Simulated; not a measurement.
# Ag2As2K2, r2SCAN: a self-consistent calculation at fixed positions

Program: an electronic-structure code (development build), plane waves with its own PAW datasets. The cell is a known structure type with other elements put in, then strained and with its atoms displaced. It was generated, and needn't be a real material.

## Input

Lengths are in Å, energies in eV and positions fractional. Keys for the starting density, mixing and convergence are left out.

```yaml
crystal:
  lattice:
    - [5.249336, 0.0231, -0.036465]
    - [0.0231, 5.224268, -0.037644]
    - [-0.052855, -0.054562, 7.445897]
  atoms:
    - { symbol: Ag, position: [0.00595, 0.058932, 0.9636] }
    - { symbol: Ag, position: [0.515284, 0.580403, 0.050905] }
    - { symbol: As, position: [0.970432, 0.50516, 0.774874] }
    - { symbol: As, position: [0.443101, 0.020264, 0.243823] }
    - { symbol: K, position: [0.99535, 0.954945, 0.485731] }
    - { symbol: K, position: [0.441141, 0.551836, 0.46267] }
kpoints:
  mp_grid: { grid: [4, 4, 3], shift: [0.0, 0.0, 0.0] }
magnetization:
  spin_polarized: false
scf:
  occupations: { method: fermi_dirac }
  lower_state_search: "off"
hamiltonian:
  pseudopotentials: { kind: paw }
  xc: r2scan
basis:
  ecutwfc: 500
```

## Result

- Free energy: -28020.3009 eV per cell, -4670.0501 eV per atom (its zero depends on the PAW datasets)
- Energy extrapolated to zero smearing: -28020.1844 eV per cell
- Valence electrons: 86
- k-points at the start of the run: 26
- Spin: not polarised

Electrons near each atom are the smooth valence density's integral over a sphere (radii in Å: Ag 1.40, As 1.40, K 1.40). The spheres may overlap, only waves up to 11 Å⁻¹ are summed, and the values aren't ionic charges.

| Atom | Electrons |
|---|---|
| Ag 1 | 17.81 |
| Ag 2 | 17.82 |
| As 3 | 13.76 |
| As 4 | 13.87 |
| K 5 | 7.87 |
| K 6 | 7.89 |

Long-wave Fourier components of the smooth valence density, as the integral over the cell of the density times exp(-iG·r), in electrons:

| h k l | d, Å | Re | Im |
|---|---|---|---|
| 0 0 1 | 7.445 | 21.2 | -4.26 |
| 1 0 0 | 5.249 | 1.08 | -3.56 |
| 0 1 0 | 5.224 | 0.99 | 4.98 |
| 1 0 -1 | 4.318 | 7.74 | -29.3 |
| 0 1 -1 | 4.305 | -2.80 | 13.7 |
| 1 0 1 | 4.262 | -5.12 | 35.4 |
| 0 1 1 | 4.247 | 1.84 | -17.8 |
| 0 0 2 | 3.722 | 13.3 | 4.09 |
| 1 1 0 | 3.719 | 14.3 | -16.1 |
| 1 -1 0 | 3.687 | 15.8 | 4.94 |
| 1 1 -1 | 3.354 | 12.0 | -12.4 |
| 1 -1 1 | 3.304 | 11.5 | 3.54 |
| 1 -1 -1 | 3.303 | 14.1 | 10.1 |
| 1 1 1 | 3.300 | 8.21 | -17.2 |

This state isn't known to be the ground state.
